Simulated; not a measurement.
# Ru4Pt2, r2SCAN: a self-consistent calculation at fixed positions

Program: an electronic-structure code (development build), plane waves with its own PAW datasets. The cell is a known structure type with other elements put in, at an estimated volume. It was generated, and needn't be a real material.

## Input

Lengths are in Å, energies in eV and positions fractional. Keys for the starting density, mixing and convergence are left out.

```yaml
crystal:
  lattice:
    - [0.0, 3.451771, 3.451771]
    - [3.451771, 0.0, 3.451771]
    - [3.451771, 3.451771, 0.0]
  atoms:
    - { symbol: Ru, position: [0.5, 0.5, 0.5] }
    - { symbol: Ru, position: [0.0, 0.5, 0.5] }
    - { symbol: Ru, position: [0.5, 0.5, 0.0] }
    - { symbol: Ru, position: [0.5, 0.0, 0.5] }
    - { symbol: Pt, position: [0.125, 0.125, 0.125] }
    - { symbol: Pt, position: [0.875, 0.875, 0.875] }
kpoints:
  mp_grid: { grid: [5, 5, 5], shift: [0.0, 0.0, 0.0] }
magnetization:
  spin_polarized: false
scf:
  occupations: { method: fermi_dirac }
  lower_state_search: "off"
hamiltonian:
  pseudopotentials: { kind: paw }
  xc: r2scan
basis:
  ecutwfc: 500
```

## Result

- Free energy: -48632.5187 eV per cell, -8105.4198 eV per atom (its zero depends on the PAW datasets)
- Energy extrapolated to zero smearing: -48632.3640 eV per cell
- Valence electrons: 100
- k-points at the start of the run: 10
- Spin: not polarised

Electrons near each atom are the smooth valence density's integral over a sphere (radii in Å: Ru 1.40, Pt 1.40). The spheres may overlap, only waves up to 11 Å⁻¹ are summed, and the values aren't ionic charges.

| Atom | Electrons |
|---|---|
| Ru 1 | 15.79 |
| Ru 2 | 15.79 |
| Ru 3 | 15.79 |
| Ru 4 | 15.79 |
| Pt 5 | 17.05 |
| Pt 6 | 17.05 |

Long-wave Fourier components of the smooth valence density, as its integral over the cell times exp(-iG·r), in electrons:

| h k l | d, Å | Re | Im |
|---|---|---|---|
| 0 1 0 | 3.986 | -4.75 | 0.00 |
| 1 0 0 | 3.986 | -4.75 | 0.00 |
| 0 0 1 | 3.986 | -4.75 | 0.00 |
| 1 1 1 | 3.986 | 4.75 | 0.00 |
| 1 -1 0 | 2.441 | 17.3 | 0.00 |
| 0 1 -1 | 2.441 | 17.3 | 0.00 |
| 1 0 -1 | 2.441 | 17.3 | 0.00 |
| 1 2 1 | 2.441 | -17.3 | 0.00 |
| 2 1 1 | 2.441 | -17.3 | 0.00 |
| 1 1 2 | 2.441 | -17.3 | 0.00 |
| 1 -1 1 | 2.082 | 21.9 | 0.00 |
| 1 -1 -1 | 2.082 | 21.9 | 0.00 |
| 0 2 1 | 2.082 | -21.9 | 0.00 |
| 2 0 1 | 2.082 | -21.9 | 0.00 |

This state isn't known to be the ground state.
